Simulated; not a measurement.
# GdGa5ORh2, PBE +U: a self-consistent calculation at fixed positions

Program: an electronic-structure code (development build), plane waves with its own PAW datasets. The cell is a stack of two films. It was generated, and needn't be a real material.

## Input

Lengths are in Å, energies in eV and positions fractional. Keys for the starting density, mixing and convergence are left out.

```yaml
crystal:
  lattice:
    - [4.055021, 0.032958, 0.141526]
    - [0.036939, 4.516427, 0.079904]
    - [0.298833, 0.150534, 8.7025]
  atoms:
    - { symbol: Gd, position: [0.666433, 0.331898, 0.197329], spin: 7.0 }
    - { symbol: Ga, position: [0.108036, 0.802025, 0.336426] }
    - { symbol: Ga, position: [0.10923, 0.776589, 0.074543] }
    - { symbol: Ga, position: [0.995106, 0.611776, 0.895378] }
    - { symbol: Ga, position: [0.996545, 0.861549, 0.621676] }
    - { symbol: Ga, position: [0.069792, 0.404186, 0.598734] }
    - { symbol: O, position: [0.559481, 0.118394, 0.863244] }
    - { symbol: Rh, position: [0.600436, 0.67107, 0.742579], spin: 1.0 }
    - { symbol: Rh, position: [0.571324, 0.079012, 0.512762], spin: 1.0 }
kpoints:
  mp_grid: { grid: [5, 4, 2], shift: [0.0, 0.5, 0.5] }
magnetization:
  spin_polarized: true
scf:
  occupations: { method: fermi_dirac }
hamiltonian:
  pseudopotentials: { kind: paw }
  xc: pbe
  hubbard:
    projectors: atomic
    sites:
      - { species: Gd, l: f, u_eff: 5.18 }
      - { species: Rh, l: d, u_eff: 2.08 }
basis:
  ecutwfc: 420
```

## Result

- Free energy: -41610.8878 eV per cell, -4623.4320 eV per atom (its zero depends on the PAW datasets)
- Energy extrapolated to zero smearing: -41610.8118 eV per cell
- Valence electrons: 123
- k-points at the start of the run: 20
- Spin: collinear
- Total spin moment of the cell: about 7.4 μB

Electrons near each atom are the smooth valence density's integral over a sphere (radii in Å: Gd 1.40, Ga 1.40, O 0.95, Rh 1.40). The spheres may overlap, only waves up to 11 Å⁻¹ are summed, and the values aren't ionic charges. The spin moments are the program's own, from other spheres that don't overlap.

| Atom | Electrons | Spin moment, μB |
|---|---|---|
| Gd 1 | 15.63 | 7.09 |
| Ga 2 | 12.13 | 0.00 |
| Ga 3 | 12.81 | 0.00 |
| Ga 4 | 13.04 | 0.00 |
| Ga 5 | 13.48 | 0.00 |
| Ga 6 | 12.44 | 0.00 |
| O 7 | 5.33 | 0.03 |
| Rh 8 | 16.79 | 0.01 |
| Rh 9 | 16.45 | -0.02 |

Long-wave Fourier components of the smooth valence density, as its integral over the cell times exp(-iG·r), in electrons:

| h k l | d, Å | Re | Im |
|---|---|---|---|
| 0 0 1 | 8.683 | -12.1 | 13.2 |
| 0 1 0 | 4.514 | -2.05 | 20.2 |
| 0 0 2 | 4.341 | -3.32 | -16.0 |
| 0 1 1 | 4.062 | -27.1 | 2.93 |
| 1 0 0 | 4.047 | 12.8 | 9.42 |
| 0 1 -1 | 3.950 | -3.14 | 13.4 |
| 1 0 1 | 3.769 | -2.48 | -0.72 |
| 1 0 -1 | 3.576 | 8.32 | 0.53 |
| 0 1 2 | 3.184 | 7.70 | -4.38 |
| 0 1 -2 | 3.077 | 20.3 | -7.00 |
| 1 0 2 | 3.067 | 12.1 | -17.3 |
| 1 1 0 | 3.035 | 4.64 | 24.5 |
| 1 -1 0 | 2.992 | -23.2 | -27.9 |
| 1 1 1 | 2.934 | 14.2 | -30.1 |

This state isn't known to be the ground state.
